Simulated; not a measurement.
# Mg2S2O8, LDA: a self-consistent calculation at fixed positions

Program: an electronic-structure code (development build), plane waves with its own PAW datasets. The cell is strained, with displaced atoms. It was generated, and needn't be a real material.

## Input

Lengths are in Å, energies in eV and positions fractional. Keys for the starting density, mixing and convergence are left out.

```yaml
crystal:
  lattice:
    - [2.642512, 4.034787, -0.035402]
    - [2.530415, -3.961192, 0.001933]
    - [0.042019, 0.030774, -6.29583]
  atoms:
    - { symbol: Mg, position: [0.004278, 0.016389, 0.999333] }
    - { symbol: Mg, position: [0.023322, 0.004518, 0.492289] }
    - { symbol: S, position: [0.367177, 0.633199, 0.748655] }
    - { symbol: S, position: [0.622584, 0.36559, 0.251933] }
    - { symbol: O, position: [0.257392, 0.74083, 0.942602] }
    - { symbol: O, position: [0.763541, 0.260045, 0.440334] }
    - { symbol: O, position: [0.768065, 0.274901, 0.05317] }
    - { symbol: O, position: [0.242917, 0.776499, 0.552326] }
    - { symbol: O, position: [0.719844, 0.777209, 0.761077] }
    - { symbol: O, position: [0.286728, 0.205921, 0.247265] }
    - { symbol: O, position: [0.800778, 0.756108, 0.239116] }
    - { symbol: O, position: [0.229656, 0.300376, 0.745344] }
kpoints:
  mp_grid: { grid: [4, 4, 3], shift: [0.5, 0.0, 0.0] }
magnetization:
  spin_polarized: false
scf:
  occupations: { method: fermi_dirac }
  lower_state_search: "off"
hamiltonian:
  pseudopotentials: { kind: paw }
  xc: lda
basis:
  ecutwfc: 420
```

## Result

- Free energy: -9985.5942 eV per cell, -832.1329 eV per atom (its zero depends on the PAW datasets)
- Energy extrapolated to zero smearing: -9985.5942 eV per cell
- Valence electrons: 80
- k-points at the start of the run: 24
- Spin: not polarised

Electrons near each atom are the smooth valence density's integral over a sphere (radii in Å: Mg 1.40, S 1.32, O 0.95). The spheres may overlap, only waves up to 11 Å⁻¹ are summed, and the values aren't ionic charges.

| Atom | Electrons |
|---|---|
| Mg 1 | 9.83 |
| Mg 2 | 10.03 |
| S 3 | 9.32 |
| S 4 | 8.57 |
| O 5 | 5.91 |
| O 6 | 5.80 |
| O 7 | 5.82 |
| O 8 | 5.78 |
| O 9 | 5.85 |
| O 10 | 5.96 |
| O 11 | 5.76 |
| O 12 | 6.04 |

Long-wave Fourier components of the smooth valence density, as the integral over the cell of the density times exp(-iG·r), in electrons:

| h k l | d, Å | Re | Im |
|---|---|---|---|
| 0 0 1 | 6.295 | 0.66 | -0.49 |
| 1 0 0 | 4.399 | 12.3 | -1.68 |
| 0 1 0 | 4.287 | 11.7 | -0.53 |
| 1 -1 0 | 3.997 | 13.2 | -0.92 |
| 1 0 1 | 3.633 | 10.7 | 0.48 |
| 1 0 -1 | 3.579 | -10.9 | 3.08 |
| 0 1 1 | 3.553 | -12.2 | -1.92 |
| 0 1 -1 | 3.534 | 9.45 | 2.19 |
| 1 -1 1 | 3.388 | -11.9 | 2.24 |
| 1 -1 -1 | 3.360 | 12.9 | 2.87 |
| 0 0 2 | 3.148 | 5.44 | 0.88 |
| 1 1 0 | 2.586 | 16.3 | -2.02 |
| 1 0 2 | 2.579 | 15.6 | -0.89 |
| 0 1 2 | 2.544 | 14.0 | -0.48 |

This state isn't known to be the ground state.
